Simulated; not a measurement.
# PtNb, PBE with spin-orbit coupling: a self-consistent calculation at fixed positions

Program: an electronic-structure code (development build), plane waves with its own PAW datasets. The cell is a known structure type with other elements put in, at an estimated volume. It was generated, and needn't be a real material.

## Input

Lengths are in Å, energies in eV and positions fractional. Keys for the starting density, mixing and convergence are left out.

```yaml
crystal:
  lattice:
    - [3.13262954, 0.0, 0.0]
    - [0.0, 3.13262954, 0.0]
    - [0.0, 0.0, 3.51215209]
  atoms:
    - { symbol: Pt, position: [0.0, 0.0, 0.0] }
    - { symbol: Nb, position: [0.5, 0.5, 0.5], spin: 1, spin_axis: [0.0, 0.0, 1.0] }
kpoints:
  mp_grid: { grid: [6, 6, 5], shift: [0.5, 0.5, 0.5] }
magnetization:
  noncollinear: true
  spin_orbit: true
scf:
  occupations: { method: fermi_dirac }
hamiltonian:
  pseudopotentials: { kind: paw_fr }
  xc: pbe
basis:
  ecutwfc: 420
```

## Result

- Free energy: -17111.6799 eV per cell, -8555.8399 eV per atom (its zero depends on the PAW datasets)
- Energy extrapolated to zero smearing: -17111.6416 eV per cell
- Valence electrons: 31
- k-points at the start of the run: 18
- Spin: spinor wavefunctions, with every site's spin moment under 0.01 μB

Electrons near each atom are the smooth valence density's integral over a sphere (radii in Å: Pt 1.40, Nb 1.40). The spheres may overlap, only waves up to 11 Å⁻¹ are summed, and the values aren't ionic charges.

| Atom | Electrons |
|---|---|
| Pt 1 | 17.10 |
| Nb 2 | 11.29 |

Long-wave Fourier components of the smooth valence density, as the integral over the cell of the density times exp(-iG·r), in electrons:

| h k l | d, Å | Re | Im |
|---|---|---|---|
| 0 0 1 | 3.512 | 4.39 | 0.00 |
| 0 1 0 | 3.133 | 4.24 | 0.00 |
| 1 0 0 | 3.133 | 4.24 | 0.00 |
| 0 1 1 | 2.338 | 12.9 | 0.00 |
| 0 1 -1 | 2.338 | 12.9 | 0.00 |
| 1 0 1 | 2.338 | 12.9 | 0.00 |
| 1 0 -1 | 2.338 | 12.9 | 0.00 |
| 1 1 0 | 2.215 | 11.9 | 0.00 |
| 1 -1 0 | 2.215 | 11.9 | 0.00 |
| 1 1 1 | 1.874 | 2.32 | 0.00 |
| 1 1 -1 | 1.874 | 2.32 | 0.00 |
| 1 -1 1 | 1.874 | 2.32 | 0.00 |
| 1 -1 -1 | 1.874 | 2.32 | 0.00 |
| 0 0 2 | 1.756 | 7.74 | 0.00 |

This state isn't known to be the ground state.
